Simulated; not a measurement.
# Al2F10Mn2, a composed functional: a self-consistent calculation at fixed positions

Program: an electronic-structure code (development build), plane waves with its own PAW datasets. The cell is disordered. It was generated, and needn't be a real material.

## Input

Lengths are in Å, energies in eV and positions fractional. Keys for the starting density, mixing and convergence are left out.

```yaml
crystal:
  lattice:
    - [5.464536, -0.318775, 0.706228]
    - [0.600798, 6.032891, -0.976963]
    - [-0.130921, -1.039738, 5.969951]
  atoms:
    - { symbol: Al, position: [0.30369, 0.358166, 0.469418] }
    - { symbol: Al, position: [0.405296, 0.846804, 0.703343] }
    - { symbol: F, position: [0.386783, 0.788403, 0.280007] }
    - { symbol: F, position: [0.76263, 0.061907, 0.631807] }
    - { symbol: F, position: [0.039918, 0.564271, 0.856507] }
    - { symbol: F, position: [0.082097, 0.166367, 0.727499] }
    - { symbol: F, position: [0.854816, 0.36331, 0.607974] }
    - { symbol: F, position: [0.854302, 0.694061, 0.639144] }
    - { symbol: F, position: [0.673771, 0.729368, 0.950859] }
    - { symbol: F, position: [0.510441, 0.0375, 0.125796] }
    - { symbol: F, position: [0.06394, 0.866193, 0.475928] }
    - { symbol: F, position: [0.805448, 0.613834, 0.303548] }
    - { symbol: Mn, position: [0.992707, 0.019727, 0.13029] }
    - { symbol: Mn, position: [0.43029, 0.374531, 0.961781] }
kpoints:
  mp_grid: { grid: [4, 3, 3], shift: [0.5, 0.5, 0.5] }
magnetization:
  spin_polarized: false
scf:
  occupations: { method: gaussian, width: 0.1257 }
  lower_state_search: "off"
hamiltonian:
  pseudopotentials: { kind: paw }
  xc: { exchange: { pbe: 0.47, b88: 0.53 }, correlation: vwn5 }
basis:
  ecutwfc: 420
```

## Result

- Free energy: -17119.6476 eV per cell, -1222.8320 eV per atom (its zero depends on the PAW datasets)
- Energy extrapolated to zero smearing: -17119.5508 eV per cell
- Valence electrons: 106
- k-points at the start of the run: 18
- Spin: not polarised

Electrons near each atom are the smooth valence density's integral over a sphere (radii in Å: Al 1.40, F 0.96, Mn 1.40). The spheres may overlap, only waves up to 11 Å⁻¹ are summed, and the values aren't ionic charges.

| Atom | Electrons |
|---|---|
| Al 1 | 1.46 |
| Al 2 | 1.36 |
| F 3 | 6.57 |
| F 4 | 6.56 |
| F 5 | 6.57 |
| F 6 | 6.60 |
| F 7 | 6.54 |
| F 8 | 6.48 |
| F 9 | 6.57 |
| F 10 | 6.60 |
| F 11 | 6.54 |
| F 12 | 6.52 |
| Mn 13 | 13.46 |
| Mn 14 | 13.53 |

Long-wave Fourier components of the smooth valence density, as its integral over the cell times exp(-iG·r), in electrons:

| h k l | d, Å | Re | Im |
|---|---|---|---|
| 0 1 0 | 5.792 | 6.82 | 5.36 |
| 0 0 1 | 5.680 | 10.0 | 4.02 |
| 1 0 0 | 5.473 | 13.6 | 10.2 |
| 0 1 -1 | 4.961 | -13.6 | 6.55 |
| 1 0 1 | 4.220 | -22.2 | 0.46 |
| 1 1 0 | 4.105 | 0.58 | 1.44 |
| 1 -1 0 | 3.862 | 15.8 | -5.79 |
| 1 -1 1 | 3.790 | 12.2 | 3.33 |
| 1 0 -1 | 3.711 | -11.2 | -17.2 |
| 1 1 -1 | 3.571 | 3.15 | 17.9 |
| 0 1 1 | 3.514 | 8.72 | -19.5 |
| 1 1 1 | 3.127 | -9.38 | 1.34 |
| 0 2 -1 | 3.017 | 7.63 | 8.38 |
| 0 1 -2 | 2.969 | 6.92 | 21.7 |

This state isn't known to be the ground state.
